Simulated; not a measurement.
# Cs4S4Br4, RPBE: a self-consistent calculation at fixed positions

Program: an electronic-structure code (development build), plane waves with its own PAW datasets. The cell is a known structure type with other elements put in, at an estimated volume. It was generated, and needn't be a real material.

## Input

Lengths are in Å, energies in eV and positions fractional. Keys for the starting density, mixing and convergence are left out.

```yaml
crystal:
  lattice:
    - [8.574602, 0.0, 0.0]
    - [0.0, 10.370778, 0.0]
    - [0.0, 0.0, 4.287301]
  atoms:
    - { symbol: Cs, position: [0.138, 0.135, 0.25] }
    - { symbol: Cs, position: [0.862, 0.865, 0.75] }
    - { symbol: Cs, position: [0.638, 0.365, 0.25] }
    - { symbol: Cs, position: [0.362, 0.635, 0.75] }
    - { symbol: S, position: [0.8, 0.04, 0.25] }
    - { symbol: S, position: [0.2, 0.96, 0.75] }
    - { symbol: S, position: [0.3, 0.46, 0.25] }
    - { symbol: S, position: [0.7, 0.54, 0.75] }
    - { symbol: Br, position: [0.48, 0.82, 0.25] }
    - { symbol: Br, position: [0.52, 0.18, 0.75] }
    - { symbol: Br, position: [0.98, 0.68, 0.25] }
    - { symbol: Br, position: [0.02, 0.32, 0.75] }
kpoints:
  mp_grid: { grid: [2, 2, 4], shift: [0.0, 0.5, 0.0] }
magnetization:
  spin_polarized: false
scf:
  occupations: { method: fermi_dirac }
  lower_state_search: "off"
hamiltonian:
  pseudopotentials: { kind: paw }
  xc: rpbe
basis:
  ecutwfc: 420
```

## Result

- Free energy: -37497.5855 eV per cell, -3124.7988 eV per atom (its zero depends on the PAW datasets)
- Energy extrapolated to zero smearing: -37497.1326 eV per cell
- Valence electrons: 88
- k-points at the start of the run: 6
- Spin: not polarised

Electrons near each atom are the smooth valence density's integral over a sphere (radii in Å: Cs 1.40, S 1.32, Br 1.40). The spheres may overlap, only waves up to 11 Å⁻¹ are summed, and the values aren't ionic charges.

| Atom | Electrons |
|---|---|
| Cs 1 | 6.77 |
| Cs 2 | 6.77 |
| Cs 3 | 6.77 |
| Cs 4 | 6.77 |
| S 5 | 5.05 |
| S 6 | 5.05 |
| S 7 | 5.05 |
| S 8 | 5.05 |
| Br 9 | 5.98 |
| Br 10 | 5.98 |
| Br 11 | 5.98 |
| Br 12 | 5.98 |

Long-wave Fourier components of the smooth valence density, as its integral over the cell times exp(-iG·r), in electrons:

| h k l | d, Å | Re | Im |
|---|---|---|---|
| 1 1 0 | 6.608 | 7.97 | 0.00 |
| 1 -1 0 | 6.608 | 7.97 | 0.00 |
| 0 2 0 | 5.185 | -0.30 | 0.00 |
| 1 2 0 | 4.437 | -6.44 | 0.00 |
| 1 -2 0 | 4.437 | 6.44 | 0.00 |
| 2 0 0 | 4.287 | 1.49 | 0.00 |
| 0 1 1 | 3.962 | -2.22 | 0.00 |
| 0 1 -1 | 3.962 | 2.22 | 0.00 |
| 2 1 0 | 3.962 | -15.4 | 0.00 |
| 2 -1 0 | 3.962 | 15.4 | 0.00 |
| 1 1 1 | 3.597 | 3.50 | 0.00 |
| 1 1 -1 | 3.597 | -3.50 | 0.00 |
| 1 -1 1 | 3.597 | 3.50 | 0.00 |
| 1 -1 -1 | 3.597 | -3.50 | 0.00 |

This state isn't known to be the ground state.
